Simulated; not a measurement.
# Ni4Hf2, PBE: a self-consistent calculation at fixed positions

Program: an electronic-structure code (development build), plane waves with its own PAW datasets. The cell is strained, with displaced atoms. It was generated, and needn't be a real material.

## Input

Lengths are in Å, energies in eV and positions fractional. Keys for the starting density, mixing and convergence are left out.

```yaml
crystal:
  lattice:
    - [-0.055121, 3.284955, 3.348629]
    - [3.393045, -0.060671, 3.354179]
    - [3.408365, 3.305826, -0.075991]
  atoms:
    - { symbol: Ni, position: [0.635293, 0.58566, 0.643026] }
    - { symbol: Ni, position: [0.103237, 0.633701, 0.612458] }
    - { symbol: Ni, position: [0.610509, 0.657073, 0.162175] }
    - { symbol: Ni, position: [0.56079, 0.138679, 0.657598] }
    - { symbol: Hf, position: [0.998994, 0.999403, 0.004413] }
    - { symbol: Hf, position: [0.278608, 0.218849, 0.256556] }
kpoints:
  mp_grid: { grid: [5, 5, 5], shift: [0.5, 0.5, 0.0] }
magnetization:
  spin_polarized: false
scf:
  occupations: { method: methfessel_paxton, width: 0.1662 }
  lower_state_search: "off"
hamiltonian:
  pseudopotentials: { kind: paw }
  xc: pbe
basis:
  ecutwfc: 420
```

## Result

- Free energy: -54803.3456 eV per cell, -9133.8909 eV per atom (its zero depends on the PAW datasets)
- Energy extrapolated to zero smearing: -54803.3441 eV per cell
- Valence electrons: 124
- k-points at the start of the run: 63
- Spin: not polarised

Electrons near each atom are the smooth valence density's integral over a sphere (radii in Å: Ni 1.38, Hf 1.40). The spheres may overlap, only waves up to 11 Å⁻¹ are summed, and the values aren't ionic charges.

| Atom | Electrons |
|---|---|
| Ni 1 | 18.29 |
| Ni 2 | 18.20 |
| Ni 3 | 18.28 |
| Ni 4 | 18.26 |
| Hf 5 | 24.26 |
| Hf 6 | 24.29 |

Long-wave Fourier components of the smooth valence density, as its integral over the cell times exp(-iG·r), in electrons:

| h k l | d, Å | Re | Im |
|---|---|---|---|
| 0 0 1 | 3.946 | -2.00 | 0.76 |
| 0 1 0 | 3.924 | 2.38 | 0.41 |
| 1 0 0 | 3.913 | -7.11 | -2.14 |
| 1 1 1 | 3.829 | -1.45 | 0.55 |
| 0 1 1 | 3.428 | 12.8 | -5.20 |
| 1 1 0 | 3.388 | -4.68 | -0.56 |
| 1 0 1 | 3.325 | -0.31 | 3.72 |
| 1 0 -1 | 2.435 | 27.9 | 1.42 |
| 0 1 -1 | 2.403 | 28.0 | 4.74 |
| 1 -1 0 | 2.401 | 28.7 | -13.5 |
| 1 2 1 | 2.385 | 27.6 | -6.74 |
| 1 1 2 | 2.372 | 30.4 | 7.17 |
| 2 1 1 | 2.345 | 26.8 | -3.72 |
| 1 -1 -1 | 2.073 | 18.3 | 35.8 |

This state isn't known to be the ground state.
